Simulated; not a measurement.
# Zr2O2Ge2, PBE: a self-consistent calculation at fixed positions

Program: an electronic-structure code (development build), plane waves with its own PAW datasets. The cell is a known structure type with other elements put in, at an estimated volume. It was generated, and needn't be a real material.

## Input

Lengths are in Å, energies in eV and positions fractional. Keys for the starting density, mixing and convergence are left out.

```yaml
crystal:
  lattice:
    - [3.570619, 0.0, 0.0]
    - [0.0, 3.570619, 0.0]
    - [0.0, 0.0, 8.044036]
  atoms:
    - { symbol: Zr, position: [0.0, 0.5, 0.27] }
    - { symbol: Zr, position: [0.5, 0.0, 0.73] }
    - { symbol: O, position: [0.0, 0.5, 0.625] }
    - { symbol: O, position: [0.5, 0.0, 0.375] }
    - { symbol: Ge, position: [0.0, 0.0, 0.0] }
    - { symbol: Ge, position: [0.5, 0.5, 0.0] }
kpoints:
  mp_grid: { grid: [5, 5, 3], shift: [0.0, 0.0, 0.0] }
magnetization:
  spin_polarized: false
scf:
  occupations: { method: gaussian, width: 0.0736 }
  lower_state_search: "off"
hamiltonian:
  pseudopotentials: { kind: paw }
  xc: pbe
basis:
  ecutwfc: 420
```

## Result

- Free energy: -18094.7116 eV per cell, -3015.7853 eV per atom (its zero depends on the PAW datasets)
- Energy extrapolated to zero smearing: -18094.7092 eV per cell
- Valence electrons: 64
- k-points at the start of the run: 12
- Spin: not polarised

Electrons near each atom are the smooth valence density's integral over a sphere (radii in Å: Zr 1.40, O 0.95, Ge 1.40). The spheres may overlap, only waves up to 11 Å⁻¹ are summed, and the values aren't ionic charges.

| Atom | Electrons |
|---|---|
| Zr 1 | 9.71 |
| Zr 2 | 9.71 |
| O 3 | 5.44 |
| O 4 | 5.44 |
| Ge 5 | 13.39 |
| Ge 6 | 13.39 |

Long-wave Fourier components of the smooth valence density, as its integral over the cell times exp(-iG·r), in electrons:

| h k l | d, Å | Re | Im |
|---|---|---|---|
| 0 0 1 | 8.044 | 15.5 | 0.00 |
| 0 0 2 | 4.022 | 7.38 | 0.00 |
| 0 1 1 | 3.264 | 0.00 | 6.02 |
| 0 1 -1 | 3.264 | 0.00 | -6.02 |
| 1 0 1 | 3.264 | 0.00 | -6.02 |
| 1 0 -1 | 3.264 | 0.00 | 6.02 |
| 0 0 3 | 2.681 | 27.1 | 0.00 |
| 0 1 2 | 2.670 | 0.00 | 5.86 |
| 0 1 -2 | 2.670 | 0.00 | -5.86 |
| 1 0 2 | 2.670 | 0.00 | -5.86 |
| 1 0 -2 | 2.670 | 0.00 | 5.86 |
| 1 1 0 | 2.525 | 0.26 | 0.00 |
| 1 -1 0 | 2.525 | 0.26 | 0.00 |
| 1 1 1 | 2.409 | 23.2 | 0.00 |

This state isn't known to be the ground state.
